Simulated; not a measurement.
# Br2SHf4, r2SCAN: a self-consistent calculation at fixed positions

Program: an electronic-structure code (development build), plane waves with its own PAW datasets. The cell is a known structure type with other elements put in, at an estimated volume. It was generated, and needn't be a real material.

## Input

Lengths are in Å, energies in eV and positions fractional. Keys for the starting density, mixing and convergence are left out.

```yaml
crystal:
  lattice:
    - [0.0, 4.743873, 0.0]
    - [4.743873, 0.0, 0.0]
    - [2.371936, 2.371936, -7.515779]
  atoms:
    - { symbol: Br, position: [0.35614, 0.35614, 0.28772] }
    - { symbol: Br, position: [0.64386, 0.64386, 0.71228] }
    - { symbol: S, position: [0.0, 0.0, 0.0] }
    - { symbol: Hf, position: [0.15489, 0.15489, 0.69022] }
    - { symbol: Hf, position: [0.84511, 0.84511, 0.30978] }
    - { symbol: Hf, position: [0.5, 0.0, 0.0] }
    - { symbol: Hf, position: [0.0, 0.5, 0.0] }
kpoints:
  mp_grid: { grid: [4, 4, 3], shift: [0.0, 0.0, 0.5] }
magnetization:
  spin_polarized: false
scf:
  occupations: { method: fermi_dirac }
  lower_state_search: "off"
hamiltonian:
  pseudopotentials: { kind: paw }
  xc: r2scan
basis:
  ecutwfc: 500
```

## Result

- Free energy: -69421.4505 eV per cell, -9917.3501 eV per atom (its zero depends on the PAW datasets)
- Energy extrapolated to zero smearing: -69421.3398 eV per cell
- Valence electrons: 124
- k-points at the start of the run: 17
- Spin: not polarised

Electrons near each atom are the smooth valence density's integral over a sphere (radii in Å: Br 1.40, S 1.32, Hf 1.40). The spheres may overlap, only waves up to 11 Å⁻¹ are summed, and the values aren't ionic charges.

| Atom | Electrons |
|---|---|
| Br 1 | 6.04 |
| Br 2 | 6.04 |
| S 3 | 6.37 |
| Hf 4 | 23.89 |
| Hf 5 | 23.89 |
| Hf 6 | 24.14 |
| Hf 7 | 24.14 |

Long-wave Fourier components of the smooth valence density, as its integral over the cell times exp(-iG·r), in electrons:

| h k l | d, Å | Re | Im |
|---|---|---|---|
| 0 0 1 | 7.516 | 33.1 | 0.00 |
| 0 1 1 | 4.524 | 22.4 | 0.00 |
| 1 0 1 | 4.524 | 22.4 | 0.00 |
| 0 1 0 | 4.524 | 22.4 | 0.00 |
| 1 0 0 | 4.524 | 22.4 | 0.00 |
| 0 0 2 | 3.758 | 7.11 | 0.00 |
| 0 1 2 | 3.445 | -27.0 | 0.00 |
| 1 0 2 | 3.445 | -27.0 | 0.00 |
| 0 1 -1 | 3.445 | -27.0 | 0.00 |
| 1 0 -1 | 3.445 | -27.0 | 0.00 |
| 1 1 1 | 3.354 | 9.69 | 0.00 |
| 1 -1 0 | 3.354 | 9.69 | 0.00 |
| 1 1 2 | 3.063 | -46.6 | 0.00 |
| 1 -1 1 | 3.063 | -46.6 | 0.00 |

This state isn't known to be the ground state.
